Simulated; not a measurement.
# ISr, a composed functional: a self-consistent calculation at fixed positions

Program: an electronic-structure code (development build), plane waves with its own PAW datasets. The system is an isolated atom, molecule or cluster in a periodic box.

## Input

Lengths are in Å, energies in eV and positions fractional. Keys for the starting density, mixing and convergence are left out.

```yaml
crystal:
  lattice:
    - [15.146101, 0.0, 0.0]
    - [0.0, 12.489626, 0.0]
    - [0.0, 0.0, 9.823057]
  atoms:
    - { symbol: I, position: [0.485096, 0.603376, 0.181676] }
    - { symbol: Sr, position: [0.237838, 0.512057, 0.280867] }
kpoints:
  mp_grid: { grid: [1, 1, 1], shift: [0.0, 0.0, 0.0] }
magnetization:
  spin_polarized: false
scf:
  occupations: { method: fermi_dirac, width: 0.0114 }
  lower_state_search: "off"
hamiltonian:
  pseudopotentials: { kind: paw }
  xc: { exchange: { pbe: 0.89, slater: 0.11 }, correlation: lyp }
basis:
  ecutwfc: 420
```

## Result

- Free energy: -11012.0866 eV per cell, -5506.0433 eV per atom (its zero depends on the PAW datasets)
- Energy extrapolated to zero smearing: -11012.0787 eV per cell
- Valence electrons: 27
- k-points at the start of the run: 1
- Spin: not polarised

Electrons near each atom are the smooth valence density's integral over a sphere (radii in Å: I 1.40, Sr 1.40). The spheres may overlap, only waves up to 11 Å⁻¹ are summed, and the values aren't ionic charges.

| Atom | Electrons |
|---|---|
| I 1 | 15.00 |
| Sr 2 | 7.84 |

Long-wave Fourier components of the smooth valence density, as its integral over the cell times exp(-iG·r), in electrons:

| h k l | d, Å | Re | Im |
|---|---|---|---|
| 1 0 0 | 15.146 | -16.3 | -10.7 |
| 0 1 0 | 12.490 | -22.3 | 10.9 |
| 0 0 1 | 9.823 | 5.19 | -23.4 |
| 1 1 0 | 9.636 | 14.0 | -0.08 |
| 1 -1 0 | 9.636 | 10.8 | 19.6 |
| 1 0 1 | 8.242 | -16.3 | 14.8 |
| 1 0 -1 | 8.242 | 2.73 | -12.9 |
| 0 1 1 | 7.721 | 5.62 | 23.3 |
| 0 1 -1 | 7.721 | -13.0 | -15.6 |
| 2 0 0 | 7.573 | 7.55 | 1.77 |
| 1 1 1 | 6.879 | 5.83 | -16.8 |
| 1 1 -1 | 6.879 | 5.14 | 7.08 |
| 1 -1 1 | 6.879 | 22.1 | -6.28 |
| 1 -1 -1 | 6.879 | -12.2 | 12.0 |

This state isn't known to be the ground state.
